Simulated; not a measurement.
# Ge4Cu4Sm3, revPBE: a self-consistent calculation at fixed positions

Program: an electronic-structure code (development build), plane waves with its own PAW datasets. The cell is a known structure type with other elements put in, at an estimated volume. It was generated, and needn't be a real material.

## Input

Lengths are in Å, energies in eV and positions fractional. Keys for the starting density, mixing and convergence are left out.

```yaml
crystal:
  lattice:
    - [0.0, 0.0, 4.28908]
    - [0.0, -6.813243, 0.0]
    - [7.123409, 3.406622, -2.14454]
  atoms:
    - { symbol: Ge, position: [0.5, 0.804, 0.0] }
    - { symbol: Ge, position: [0.5, 0.196, 0.0] }
    - { symbol: Cu, position: [0.3316, 0.1416, 0.6632] }
    - { symbol: Cu, position: [0.6684, 0.8584, 0.3368] }
    - { symbol: Cu, position: [0.3316, 0.5216, 0.6632] }
    - { symbol: Cu, position: [0.6684, 0.4784, 0.3368] }
    - { symbol: Sm, position: [0.1293, 0.1293, 0.2586] }
    - { symbol: Sm, position: [0.8707, 0.8707, 0.7414] }
    - { symbol: Sm, position: [0.0, 0.5, 0.0] }
    - { symbol: Ge, position: [0.211, 0.711, 0.422] }
    - { symbol: Ge, position: [0.789, 0.289, 0.578] }
kpoints:
  mp_grid: { grid: [5, 3, 3], shift: [0.0, 0.0, 0.5] }
magnetization:
  spin_polarized: false
scf:
  occupations: { method: fermi_dirac, width: 0.0701 }
  lower_state_search: "off"
hamiltonian:
  pseudopotentials: { kind: paw }
  xc: revpbe
basis:
  ecutwfc: 420
```

## Result

- Free energy: -68459.6700 eV per cell, -6223.6064 eV per atom (its zero depends on the PAW datasets)
- Energy extrapolated to zero smearing: -68459.0471 eV per cell
- Valence electrons: 180
- k-points at the start of the run: 16
- Spin: not polarised

Electrons near each atom are the smooth valence density's integral over a sphere (radii in Å: Ge 1.40, Cu 1.40, Sm 1.40). The spheres may overlap, only waves up to 11 Å⁻¹ are summed, and the values aren't ionic charges.

| Atom | Electrons |
|---|---|
| Ge 1 | 13.12 |
| Ge 2 | 13.12 |
| Cu 3 | 18.61 |
| Cu 4 | 18.61 |
| Cu 5 | 18.61 |
| Cu 6 | 18.61 |
| Sm 7 | 13.77 |
| Sm 8 | 13.77 |
| Sm 9 | 13.68 |
| Ge 10 | 13.09 |
| Ge 11 | 13.09 |

Long-wave Fourier components of the smooth valence density, as its integral over the cell times exp(-iG·r), in electrons:

| h k l | d, Å | Re | Im |
|---|---|---|---|
| 0 0 1 | 7.123 | -21.8 | 0.00 |
| 0 1 -1 | 6.146 | -5.44 | 0.00 |
| 0 1 0 | 6.146 | -5.44 | 0.00 |
| 1 0 0 | 4.107 | -22.7 | 0.00 |
| 1 0 -1 | 4.107 | -22.7 | 0.00 |
| 0 1 1 | 3.896 | 18.7 | 0.00 |
| 0 1 -2 | 3.896 | 18.7 | 0.00 |
| 1 1 -1 | 3.630 | 4.77 | 0.00 |
| 1 -1 0 | 3.630 | 4.77 | 0.00 |
| 0 0 2 | 3.562 | -5.74 | 0.00 |
| 0 2 -1 | 3.407 | -11.1 | 0.00 |
| 1 1 0 | 3.234 | -10.6 | 0.00 |
| 1 1 -2 | 3.234 | -10.6 | 0.00 |
| 1 -1 1 | 3.234 | -10.6 | 0.00 |

This state isn't known to be the ground state.
